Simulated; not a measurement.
# N4Be4Ca2Sb, PBE: a self-consistent calculation at fixed positions

Program: an electronic-structure code (development build), plane waves with its own PAW datasets. The cell is a crystal's, with a point defect. It was generated, and needn't be a real material.

## Input

Lengths are in Å, energies in eV and positions fractional. Keys for the starting density, mixing and convergence are left out.

```yaml
crystal:
  lattice:
    - [-3.065438, 3.024064, 3.803539]
    - [3.068991, -2.985584, 3.775305]
    - [3.094911, 3.015057, -3.772432]
  atoms:
    - { symbol: "N", position: [0.317658, 0.844899, 0.198795] }
    - { symbol: "N", position: [0.83574, 0.688723, 0.494697] }
    - { symbol: "N", position: [0.640142, 0.180977, 0.815249] }
    - { symbol: "N", position: [0.148172, 0.34518, 0.504021] }
    - { symbol: Be, position: [0.901844, 0.353049, 0.264772] }
    - { symbol: Be, position: [0.404094, 0.124133, 0.502712] }
    - { symbol: Be, position: [0.123199, 0.608547, 0.728424] }
    - { symbol: Be, position: [0.62575, 0.866945, 0.465678] }
    - { symbol: Ca, position: [0.260797, 0.265791, 0.012689] }
    - { symbol: Ca, position: [0.767626, 0.783, 0.999645] }
    - { symbol: Sb, position: [0.223814, 0.844172, 0.535319] }
kpoints:
  mp_grid: { grid: [4, 4, 4], shift: [0.0, 0.0, 0.0] }
magnetization:
  spin_polarized: false
scf:
  occupations: { method: fermi_dirac }
  lower_state_search: "off"
hamiltonian:
  pseudopotentials: { kind: paw }
  xc: pbe
basis:
  ecutwfc: 420
```

## Result

- Free energy: -12024.5161 eV per cell, -1093.1378 eV per atom (its zero depends on the PAW datasets)
- Energy extrapolated to zero smearing: -12024.4735 eV per cell
- Valence electrons: 63
- k-points at the start of the run: 36
- Spin: not polarised

Electrons near each atom are the smooth valence density's integral over a sphere (radii in Å: N 1.02, Be 1.31, Ca 1.40, Sb 1.40). The spheres may overlap, only waves up to 11 Å⁻¹ are summed, and the values aren't ionic charges.

| Atom | Electrons |
|---|---|
| N 1 | 4.95 |
| N 2 | 4.89 |
| N 3 | 4.90 |
| N 4 | 4.99 |
| Be 5 | 3.19 |
| Be 6 | 4.29 |
| Be 7 | 3.09 |
| Be 8 | 3.05 |
| Ca 9 | 8.50 |
| Ca 10 | 8.47 |
| Sb 11 | 13.87 |

Long-wave Fourier components of the smooth valence density, as its integral over the cell times exp(-iG·r), in electrons:

| h k l | d, Å | Re | Im |
|---|---|---|---|
| 0 1 0 | 4.784 | 7.65 | 9.64 |
| 1 0 -1 | 4.780 | -3.58 | 11.6 |
| 1 0 0 | 4.747 | 2.53 | -12.2 |
| 0 1 -1 | 4.699 | -4.47 | -11.0 |
| 0 0 1 | 4.335 | -4.67 | 1.60 |
| 1 -1 0 | 4.293 | -0.54 | -7.58 |
| 1 1 -1 | 3.789 | -3.80 | 4.84 |
| 1 -1 -1 | 3.082 | 10.5 | 7.48 |
| 1 -1 1 | 3.019 | 13.8 | 3.77 |
| 1 1 0 | 2.864 | -7.20 | -0.58 |
| 2 0 -1 | 2.850 | -8.24 | 4.65 |
| 1 1 -2 | 2.842 | -8.23 | 2.66 |
| 0 2 -1 | 2.832 | -9.09 | -4.17 |
| 0 1 1 | 2.594 | 2.56 | -6.37 |

This state isn't known to be the ground state.
